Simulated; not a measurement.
# O2La2S, PBE: a self-consistent calculation at fixed positions

Program: an electronic-structure code (development build), plane waves with its own PAW datasets. The cell is strained, with displaced atoms. It was generated, and needn't be a real material.

## Input

Lengths are in Å, energies in eV and positions fractional. Keys for the starting density, mixing and convergence are left out.

```yaml
crystal:
  lattice:
    - [3.984481, -0.002078, 8.3e-05]
    - [-1.99404, 3.449627, 0.014287]
    - [0.000141, 0.028354, 6.81154]
  atoms:
    - { symbol: O, position: [0.583755, 0.250999, 0.599599] }
    - { symbol: O, position: [0.364286, 0.670611, 0.41704] }
    - { symbol: La, position: [0.622258, 0.34872, 0.275141] }
    - { symbol: La, position: [0.223359, 0.712996, 0.745417] }
    - { symbol: S, position: [0.000674, 0.070895, 0.994085] }
kpoints:
  mp_grid: { grid: [5, 5, 3], shift: [0.5, 0.5, 0.0] }
magnetization:
  spin_polarized: false
scf:
  occupations: { method: fermi_dirac }
  lower_state_search: "off"
hamiltonian:
  pseudopotentials: { kind: paw }
  xc: pbe
basis:
  ecutwfc: 420
```

## Result

- Free energy: -14545.8153 eV per cell, -2909.1631 eV per atom (its zero depends on the PAW datasets)
- Energy extrapolated to zero smearing: -14545.8153 eV per cell
- Valence electrons: 40
- k-points at the start of the run: 38
- Spin: not polarised

Electrons near each atom are the smooth valence density's integral over a sphere (radii in Å: O 0.95, La 1.40, S 1.32). The spheres may overlap, only waves up to 11 Å⁻¹ are summed, and the values aren't ionic charges.

| Atom | Electrons |
|---|---|
| O 1 | 5.74 |
| O 2 | 5.68 |
| La 3 | 8.37 |
| La 4 | 8.46 |
| S 5 | 5.54 |

Long-wave Fourier components of the smooth valence density, as the integral over the cell of the density times exp(-iG·r), in electrons:

| h k l | d, Å | Re | Im |
|---|---|---|---|
| 0 0 1 | 6.811 | -6.13 | 0.82 |
| 1 -1 0 | 3.452 | -6.98 | -2.84 |
| 1 0 0 | 3.449 | -6.99 | -2.76 |
| 0 1 0 | 3.449 | -3.52 | -1.28 |
| 0 0 2 | 3.406 | -2.33 | 1.08 |
| 0 1 1 | 3.087 | 2.24 | 2.11 |
| 1 -1 -1 | 3.084 | 6.01 | 5.43 |
| 1 0 1 | 3.082 | 13.3 | 3.81 |
| 1 -1 1 | 3.074 | 6.18 | -2.77 |
| 1 0 -1 | 3.071 | 5.24 | -2.24 |
| 0 1 -1 | 3.066 | 7.64 | -3.21 |
| 0 1 2 | 2.433 | -3.06 | -2.66 |
| 1 -1 -2 | 2.429 | 8.88 | 2.98 |
| 1 0 2 | 2.428 | 4.46 | 0.51 |

This state isn't known to be the ground state.
